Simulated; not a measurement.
# Ba2Mn2F8, a composed functional: a self-consistent calculation at fixed positions

Program: an electronic-structure code (development build), plane waves with its own PAW datasets. The cell is a slab in vacuum. It was generated, and needn't be a real material.

## Input

Lengths are in Å, energies in eV and positions fractional. Keys for the starting density, mixing and convergence are left out.

```yaml
crystal:
  lattice:
    - [6.056356, 0.0, 0.0]
    - [-0.085259, -7.975395, 0.0]
    - [0.0, 0.0, 20.87541523]
  atoms:
    - { symbol: Ba, position: [0.558381, 0.432543, 0.59282247] }
    - { symbol: Ba, position: [0.082994, 0.725247, 0.46298058] }
    - { symbol: Mn, position: [0.999194, 0.257945, 0.51559871] }
    - { symbol: Mn, position: [0.498378, 0.957415, 0.54652766] }
    - { symbol: F, position: [0.272789, 0.377951, 0.49167251] }
    - { symbol: F, position: [0.770058, 0.766345, 0.57441943] }
    - { symbol: F, position: [0.815625, 0.446076, 0.4758477] }
    - { symbol: F, position: [0.322726, 0.718004, 0.55630812] }
    - { symbol: F, position: [0.656121, 0.129189, 0.53569057] }
    - { symbol: F, position: [0.153666, 0.028814, 0.54207839] }
    - { symbol: F, position: [0.968174, 0.175582, 0.40717753] }
    - { symbol: F, position: [0.48799, 0.861841, 0.43816272] }
kpoints:
  mp_grid: { grid: [3, 3, 1], shift: [0.0, 0.5, 0.0] }
magnetization:
  spin_polarized: false
scf:
  occupations: { method: fermi_dirac, width: 0.1097 }
  lower_state_search: "off"
hamiltonian:
  pseudopotentials: { kind: paw }
  xc: { exchange: { rpbe: 0.24, slater: 0.76 }, correlation: lyp }
efield:
  axis: 3
  dipole_correction: true
basis:
  ecutwfc: 420
```

## Result

- Free energy: -25543.9982 eV per cell, -2128.6665 eV per atom (its zero depends on the PAW datasets)
- Energy extrapolated to zero smearing: -25543.5212 eV per cell
- Valence electrons: 106
- k-points at the start of the run: 5
- Spin: not polarised

Electrons near each atom are the smooth valence density's integral over a sphere (radii in Å: Ba 1.40, Mn 1.40, F 0.96). The spheres may overlap, only waves up to 11 Å⁻¹ are summed, and the values aren't ionic charges.

| Atom | Electrons |
|---|---|
| Ba 1 | 7.25 |
| Ba 2 | 7.27 |
| Mn 3 | 14.12 |
| Mn 4 | 14.74 |
| F 5 | 6.61 |
| F 6 | 6.58 |
| F 7 | 6.60 |
| F 8 | 6.65 |
| F 9 | 6.74 |
| F 10 | 6.60 |
| F 11 | 6.49 |
| F 12 | 6.56 |

Long-wave Fourier components of the smooth valence density, as its integral over the cell times exp(-iG·r), in electrons:

| h k l | d, Å | Re | Im |
|---|---|---|---|
| 0 0 1 | 20.875 | -99.0 | 9.62 |
| 0 0 2 | 10.438 | 80.2 | -17.3 |
| 0 1 0 | 7.975 | 11.2 | -6.13 |
| 0 1 1 | 7.450 | -13.1 | 6.82 |
| 0 1 -1 | 7.450 | -8.33 | 5.60 |
| 0 0 3 | 6.958 | -55.1 | 21.8 |
| 0 1 2 | 6.337 | 12.8 | -9.63 |
| 0 1 -2 | 6.337 | 5.19 | -3.85 |
| 1 0 0 | 6.056 | -0.80 | 0.02 |
| 1 0 1 | 5.816 | -1.68 | -8.32 |
| 1 0 -1 | 5.816 | 1.66 | 9.97 |
| 0 1 3 | 5.243 | -9.16 | 15.8 |
| 0 1 -3 | 5.243 | -2.28 | 0.80 |
| 1 0 2 | 5.238 | 4.72 | 12.4 |

This state isn't known to be the ground state.
